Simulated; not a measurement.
# Cd6Y2, PBE: a self-consistent calculation at fixed positions

Program: an electronic-structure code (development build), plane waves with its own PAW datasets. The cell matches entry 1524117 of the Crystallography Open Database, at 0.985 times its volume per atom.

## Input

Lengths are in Å, energies in eV and positions fractional. Keys for the starting density, mixing and convergence are left out.

```yaml
crystal:
  lattice:
    - [3.504297, 5.404696, 0.0]
    - [3.504297, -5.404696, 0.0]
    - [0.0, 0.0, -4.812687]
  atoms:
    - { symbol: Cd, position: [0.8249, 0.1751, 0.75] }
    - { symbol: Cd, position: [0.1751, 0.8249, 0.25] }
    - { symbol: "Y", position: [0.3679, 0.6321, 0.75] }
    - { symbol: "Y", position: [0.6321, 0.3679, 0.25] }
    - { symbol: Cd, position: [0.3079, 0.1179, 0.75] }
    - { symbol: Cd, position: [0.6921, 0.8821, 0.25] }
    - { symbol: Cd, position: [0.1179, 0.3079, 0.25] }
    - { symbol: Cd, position: [0.8821, 0.6921, 0.75] }
kpoints:
  mp_grid: { grid: [3, 3, 4], shift: [0.0, 0.0, 0.5] }
magnetization:
  spin_polarized: false
scf:
  occupations: { method: fermi_dirac }
  lower_state_search: "off"
hamiltonian:
  pseudopotentials: { kind: paw }
  xc: pbe
basis:
  ecutwfc: 420
```

## Result

- Free energy: -57226.4804 eV per cell, -7153.3100 eV per atom (its zero depends on the PAW datasets)
- Energy extrapolated to zero smearing: -57226.4139 eV per cell
- Valence electrons: 142
- k-points at the start of the run: 8
- Spin: not polarised

Electrons near each atom are the smooth valence density's integral over a sphere (radii in Å: Cd 1.40, Y 1.40). The spheres may overlap, only waves up to 11 Å⁻¹ are summed, and the values aren't ionic charges.

| Atom | Electrons |
|---|---|
| Cd 1 | 18.80 |
| Cd 2 | 18.80 |
| Y 3 | 8.85 |
| Y 4 | 8.85 |
| Cd 5 | 18.82 |
| Cd 6 | 18.82 |
| Cd 7 | 18.82 |
| Cd 8 | 18.82 |

Long-wave Fourier components of the smooth valence density, as its integral over the cell times exp(-iG·r), in electrons:

| h k l | d, Å | Re | Im |
|---|---|---|---|
| 0 1 0 | 5.881 | 17.9 | 0.00 |
| 1 0 0 | 5.881 | 17.9 | 0.00 |
| 1 -1 0 | 5.405 | 3.65 | 0.00 |
| 0 1 1 | 3.724 | 9.72 | 0.00 |
| 0 1 -1 | 3.724 | -9.72 | 0.00 |
| 1 0 1 | 3.724 | -9.72 | 0.00 |
| 1 0 -1 | 3.724 | 9.72 | 0.00 |
| 1 -1 1 | 3.594 | 19.1 | 0.00 |
| 1 -1 -1 | 3.594 | -19.1 | 0.00 |
| 1 1 0 | 3.504 | -11.0 | 0.00 |
| 2 -1 0 | 3.204 | -21.8 | 0.00 |
| 1 -2 0 | 3.204 | -21.8 | 0.00 |
| 0 2 0 | 2.940 | -34.0 | 0.00 |
| 2 0 0 | 2.940 | -34.0 | 0.00 |

This state isn't known to be the ground state.
